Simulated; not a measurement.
# FeO3Y, r2SCAN: a self-consistent calculation at fixed positions

Program: an electronic-structure code (development build), plane waves with its own PAW datasets. The cell is a known structure type with other elements put in, at an estimated volume. It was generated, and needn't be a real material.

## Input

Lengths are in Å, energies in eV and positions fractional. Keys for the starting density, mixing and convergence are left out.

```yaml
crystal:
  lattice:
    - [3.98017339, 0.0, 0.0]
    - [0.0, 3.98017339, 0.0]
    - [0.0, 0.0, 3.98017339]
  atoms:
    - { symbol: Fe, position: [0.0, 0.0, 0.0], spin: 5.0 }
    - { symbol: O, position: [0.5, 0.0, 0.0] }
    - { symbol: O, position: [0.0, 0.5, 0.0] }
    - { symbol: O, position: [0.0, 0.0, 0.5] }
    - { symbol: "Y", position: [0.5, 0.5, 0.5] }
kpoints:
  mp_grid: { grid: [5, 5, 5], shift: [0.5, 0.5, 0.5] }
magnetization:
  spin_polarized: true
scf:
  occupations: { method: fermi_dirac, width: 0.0149 }
hamiltonian:
  pseudopotentials: { kind: paw }
  xc: r2scan
basis:
  ecutwfc: 500
```

## Result

- Free energy: -10055.3423 eV per cell, -2011.0685 eV per atom (its zero depends on the PAW datasets)
- Energy extrapolated to zero smearing: -10055.3416 eV per cell
- Valence electrons: 45
- k-points at the start of the run: 10
- Spin: collinear
- Total spin moment of the cell: about 4.8 μB

Electrons near each atom are the smooth valence density's integral over a sphere (radii in Å: Fe 1.40, O 0.95, Y 1.40). The spheres may overlap, only waves up to 11 Å⁻¹ are summed, and the values aren't ionic charges. The spin moments are the program's own, from other spheres that don't overlap.

| Atom | Electrons | Spin moment, μB |
|---|---|---|
| Fe 1 | 16.02 | 3.85 |
| O 2 | 5.70 | 0.20 |
| O 3 | 5.70 | 0.20 |
| O 4 | 5.70 | 0.20 |
| Y 5 | 8.44 | -0.01 |

Long-wave Fourier components of the smooth valence density, as the integral over the cell of the density times exp(-iG·r), in electrons:

| h k l | d, Å | Re | Im |
|---|---|---|---|
| 0 0 1 | 3.980 | 11.3 | 0.00 |
| 0 1 0 | 3.980 | 11.3 | 0.00 |
| 1 0 0 | 3.980 | 11.3 | 0.00 |
| 0 1 1 | 2.814 | 11.2 | 0.00 |
| 0 1 -1 | 2.814 | 11.2 | 0.00 |
| 1 0 1 | 2.814 | 11.2 | 0.00 |
| 1 0 -1 | 2.814 | 11.2 | 0.00 |
| 1 1 0 | 2.814 | 11.2 | 0.00 |
| 1 -1 0 | 2.814 | 11.2 | 0.00 |
| 1 1 1 | 2.298 | -5.07 | 0.00 |
| 1 1 -1 | 2.298 | -5.07 | 0.00 |
| 1 -1 1 | 2.298 | -5.07 | 0.00 |
| 1 -1 -1 | 2.298 | -5.07 | 0.00 |
| 0 0 2 | 1.990 | 20.1 | 0.00 |

This state isn't known to be the ground state.
